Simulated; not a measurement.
# Be2Co2, r2SCAN: a self-consistent calculation at fixed positions

Program: an electronic-structure code (development build), plane waves with its own PAW datasets. The cell is strained, with displaced atoms. It was generated, and needn't be a real material.

## Input

Lengths are in Å, energies in eV and positions fractional. Keys for the starting density, mixing and convergence are left out.

```yaml
crystal:
  lattice:
    - [2.604145, 0.049373, -2.629308]
    - [0.027602, 2.659791, -0.021771]
    - [2.681854, 0.005831, 2.707018]
  atoms:
    - { symbol: Be, position: [0.989573, 0.012456, 0.013253] }
    - { symbol: Be, position: [0.496316, 0.996472, 0.505562] }
    - { symbol: Co, position: [0.006524, 0.499082, 0.498486] }
    - { symbol: Co, position: [0.510705, 0.489952, 0.002217] }
kpoints:
  mp_grid: { grid: [5, 7, 5], shift: [0.0, 0.0, 0.0] }
magnetization:
  spin_polarized: false
scf:
  occupations: { method: fermi_dirac, width: 0.011 }
  lower_state_search: "off"
hamiltonian:
  pseudopotentials: { kind: paw }
  xc: r2scan
basis:
  ecutwfc: 500
```

## Result

- Free energy: -10450.1680 eV per cell, -2612.5420 eV per atom (its zero depends on the PAW datasets)
- Energy extrapolated to zero smearing: -10450.1670 eV per cell
- Valence electrons: 38
- k-points at the start of the run: 88
- Spin: not polarised

Electrons near each atom are the smooth valence density's integral over a sphere (radii in Å: Be 1.31, Co 1.39). The spheres may overlap, only waves up to 11 Å⁻¹ are summed, and the values aren't ionic charges.

| Atom | Electrons |
|---|---|
| Be 1 | 2.40 |
| Be 2 | 2.36 |
| Co 3 | 17.09 |
| Co 4 | 17.09 |

Long-wave Fourier components of the smooth valence density, as its integral over the cell times exp(-iG·r), in electrons:

| h k l | d, Å | Re | Im |
|---|---|---|---|
| 0 0 1 | 3.810 | 0.00 | -0.38 |
| 1 0 0 | 3.700 | 0.02 | 0.41 |
| 1 0 -1 | 2.667 | -22.8 | 1.35 |
| 0 1 0 | 2.659 | -22.7 | -0.85 |
| 1 0 1 | 2.642 | -22.6 | 1.32 |
| 1 1 0 | 2.187 | 0.01 | 0.30 |
| 0 1 1 | 2.184 | 0.01 | -0.38 |
| 0 1 -1 | 2.177 | 0.03 | -0.84 |
| 1 -1 0 | 2.133 | -0.08 | -0.82 |
| 0 0 2 | 1.905 | 18.3 | -0.09 |
| 1 1 -1 | 1.899 | 18.2 | -0.31 |
| 1 1 1 | 1.894 | 18.2 | -0.40 |
| 1 -1 -1 | 1.867 | 17.8 | -1.54 |
| 1 -1 1 | 1.855 | 17.7 | -1.61 |

This state isn't known to be the ground state.
